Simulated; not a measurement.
# Sr2Pd4, a composed functional: a self-consistent calculation at fixed positions

Program: an electronic-structure code (development build), plane waves with its own PAW datasets. The cell matches entry 2310982 of the Crystallography Open Database, at 1.030 times its volume per atom.

## Input

Lengths are in Å, energies in eV and positions fractional. Keys for the starting density, mixing and convergence are left out.

```yaml
crystal:
  lattice:
    - [0.0, 3.95192854, 3.95192854]
    - [3.95192854, 0.0, 3.95192854]
    - [3.95192854, 3.95192854, 0.0]
  atoms:
    - { symbol: Sr, position: [0.0, 0.0, 0.0] }
    - { symbol: Sr, position: [0.25, 0.25, 0.25] }
    - { symbol: Pd, position: [0.625, 0.625, 0.625] }
    - { symbol: Pd, position: [0.125, 0.625, 0.625] }
    - { symbol: Pd, position: [0.625, 0.625, 0.125] }
    - { symbol: Pd, position: [0.625, 0.125, 0.625] }
kpoints:
  mp_grid: { grid: [4, 4, 4], shift: [0.0, 0.0, 0.0] }
magnetization:
  spin_polarized: false
scf:
  occupations: { method: fermi_dirac, width: 0.0263 }
  lower_state_search: "off"
hamiltonian:
  pseudopotentials: { kind: paw }
  xc: { exchange: pbe, correlation: lda }
basis:
  ecutwfc: 420
```

## Result

- Free energy: -35277.1949 eV per cell, -5879.5325 eV per atom (its zero depends on the PAW datasets)
- Energy extrapolated to zero smearing: -35277.1881 eV per cell
- Valence electrons: 92
- k-points at the start of the run: 8
- Spin: not polarised

Electrons near each atom are the smooth valence density's integral over a sphere (radii in Å: Sr 1.40, Pd 1.40). The spheres may overlap, only waves up to 11 Å⁻¹ are summed, and the values aren't ionic charges.

| Atom | Electrons |
|---|---|
| Sr 1 | 8.12 |
| Sr 2 | 8.12 |
| Pd 3 | 17.34 |
| Pd 4 | 17.34 |
| Pd 5 | 17.34 |
| Pd 6 | 17.34 |

Long-wave Fourier components of the smooth valence density, as its integral over the cell times exp(-iG·r), in electrons:

| h k l | d, Å | Re | Im |
|---|---|---|---|
| 0 0 1 | 4.563 | -14.3 | 14.3 |
| 0 1 0 | 4.563 | -14.3 | 14.3 |
| 1 0 0 | 4.563 | -14.3 | 14.3 |
| 1 1 1 | 4.563 | -14.3 | -14.3 |
| 0 1 -1 | 2.794 | 8.38 | 0.00 |
| 1 0 -1 | 2.794 | 8.38 | 0.00 |
| 1 1 2 | 2.794 | 8.38 | 0.00 |
| 1 2 1 | 2.794 | 8.38 | 0.00 |
| 1 -1 0 | 2.794 | 8.38 | 0.00 |
| 2 1 1 | 2.794 | 8.38 | 0.00 |
| 0 1 2 | 2.383 | 16.7 | 16.7 |
| 0 2 1 | 2.383 | 16.7 | 16.7 |
| 1 0 2 | 2.383 | 16.7 | 16.7 |
| 1 1 -1 | 2.383 | 16.7 | -16.7 |

This state isn't known to be the ground state.
